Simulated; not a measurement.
# Rh6La4, r2SCAN: a self-consistent calculation at fixed positions

Program: an electronic-structure code (development build), plane waves with its own PAW datasets. The cell is a known structure type with other elements put in, then strained and with its atoms displaced. It was generated, and needn't be a real material.

## Input

Lengths are in Å, energies in eV and positions fractional. Keys for the starting density, mixing and convergence are left out.

```yaml
crystal:
  lattice:
    - [5.233452, 0.186213, 0.001321]
    - [2.439543, -5.088145, -0.089948]
    - [-0.002043, -0.14725, -7.9219]
  atoms:
    - { symbol: Rh, position: [0.679291, 0.13248, 0.737424] }
    - { symbol: Rh, position: [0.775976, 0.859703, 0.241777] }
    - { symbol: Rh, position: [0.342931, 0.830289, 0.271887] }
    - { symbol: Rh, position: [0.101083, 0.175407, 0.752678] }
    - { symbol: Rh, position: [0.979698, 0.01685, 0.991879] }
    - { symbol: Rh, position: [0.485711, 0.009319, 0.493226] }
    - { symbol: La, position: [0.674561, 0.704793, 0.927816] }
    - { symbol: La, position: [0.827949, 0.314553, 0.397092] }
    - { symbol: La, position: [0.341755, 0.320665, 0.101896] }
    - { symbol: La, position: [0.148957, 0.685823, 0.580473] }
kpoints:
  mp_grid: { grid: [4, 4, 3], shift: [0.0, 0.0, 0.5] }
magnetization:
  spin_polarized: false
scf:
  occupations: { method: fermi_dirac }
  lower_state_search: "off"
hamiltonian:
  pseudopotentials: { kind: paw }
  xc: r2scan
basis:
  ecutwfc: 500
```

## Result

- Free energy: -63554.2542 eV per cell, -6355.4254 eV per atom (its zero depends on the PAW datasets)
- Energy extrapolated to zero smearing: -63554.1176 eV per cell
- Valence electrons: 146
- k-points at the start of the run: 26
- Spin: not polarised

Electrons near each atom are the smooth valence density's integral over a sphere (radii in Å: Rh 1.40, La 1.40). The spheres may overlap, only waves up to 11 Å⁻¹ are summed, and the values aren't ionic charges.

| Atom | Electrons |
|---|---|
| Rh 1 | 16.66 |
| Rh 2 | 16.69 |
| Rh 3 | 16.67 |
| Rh 4 | 16.63 |
| Rh 5 | 16.61 |
| Rh 6 | 16.61 |
| La 7 | 8.36 |
| La 8 | 8.32 |
| La 9 | 8.29 |
| La 10 | 8.29 |

Long-wave Fourier components of the smooth valence density, as its integral over the cell times exp(-iG·r), in electrons:

| h k l | d, Å | Re | Im |
|---|---|---|---|
| 0 0 1 | 7.918 | -2.09 | -2.34 |
| 0 1 0 | 5.169 | 50.2 | -1.71 |
| 1 0 0 | 4.799 | 0.20 | 8.00 |
| 1 1 0 | 4.537 | -0.52 | -1.11 |
| 0 1 1 | 4.402 | 31.1 | 0.76 |
| 0 1 -1 | 4.259 | -32.3 | -2.02 |
| 1 0 -1 | 4.133 | 19.2 | -7.29 |
| 1 0 1 | 4.076 | 15.3 | 16.8 |
| 1 1 1 | 3.966 | 11.0 | 6.84 |
| 0 0 2 | 3.959 | -15.3 | 2.66 |
| 1 1 -1 | 3.908 | 13.5 | -4.34 |
| 0 1 2 | 3.199 | -7.59 | 3.22 |
| 0 1 -2 | 3.090 | -2.63 | -1.69 |
| 1 0 -2 | 3.078 | 7.12 | -4.12 |

This state isn't known to be the ground state.
